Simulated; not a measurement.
# Nb2P2, PBE: a self-consistent calculation at fixed positions

Program: an electronic-structure code (development build), plane waves with its own PAW datasets. The cell is strained, with displaced atoms. It was generated, and needn't be a real material.

## Input

Lengths are in Å, energies in eV and positions fractional. Keys for the starting density, mixing and convergence are left out.

```yaml
crystal:
  lattice:
    - [-0.021887, 3.341988, -0.005239]
    - [3.401381, -0.021887, -0.017747]
    - [1.720118, 1.669016, -5.887053]
  atoms:
    - { symbol: Nb, position: [0.973803, 0.982142, 0.002168] }
    - { symbol: Nb, position: [0.755716, 0.229482, 0.520207] }
    - { symbol: P, position: [0.494304, 0.520686, 0.998813] }
    - { symbol: P, position: [0.23073, 0.69107, 0.51133] }
kpoints:
  mp_grid: { grid: [6, 6, 3], shift: [0.0, 0.5, 0.0] }
magnetization:
  spin_polarized: false
scf:
  occupations: { method: fermi_dirac }
  lower_state_search: "off"
hamiltonian:
  pseudopotentials: { kind: paw }
  xc: pbe
basis:
  ecutwfc: 420
```

## Result

- Free energy: -10616.5341 eV per cell, -2654.1335 eV per atom (its zero depends on the PAW datasets)
- Energy extrapolated to zero smearing: -10616.4976 eV per cell
- Valence electrons: 36
- k-points at the start of the run: 54
- Spin: not polarised

Electrons near each atom are the smooth valence density's integral over a sphere (radii in Å: Nb 1.40, P 1.39). The spheres may overlap, only waves up to 11 Å⁻¹ are summed, and the values aren't ionic charges.

| Atom | Electrons |
|---|---|
| Nb 1 | 11.65 |
| Nb 2 | 11.68 |
| P 3 | 5.10 |
| P 4 | 5.12 |

Long-wave Fourier components of the smooth valence density, as its integral over the cell times exp(-iG·r), in electrons:

| h k l | d, Å | Re | Im |
|---|---|---|---|
| 0 0 1 | 5.875 | 0.09 | 1.53 |
| 0 1 1 | 3.276 | 5.98 | 6.49 |
| 0 1 0 | 3.258 | 5.42 | -4.26 |
| 1 0 1 | 3.217 | 3.85 | -4.12 |
| 1 0 0 | 3.212 | 5.71 | 6.42 |
| 0 0 2 | 2.938 | 16.5 | -2.07 |
| 0 1 2 | 2.581 | 3.36 | -3.73 |
| 0 1 -1 | 2.555 | 3.47 | 5.19 |
| 1 0 2 | 2.546 | 5.89 | 4.84 |
| 1 0 -1 | 2.538 | 4.51 | -3.40 |
| 1 -1 0 | 2.399 | 0.07 | 1.46 |
| 1 1 1 | 2.368 | -0.08 | 0.99 |
| 1 -1 -1 | 2.225 | 10.2 | 0.12 |
| 1 -1 1 | 2.217 | 9.88 | -1.19 |

This state isn't known to be the ground state.
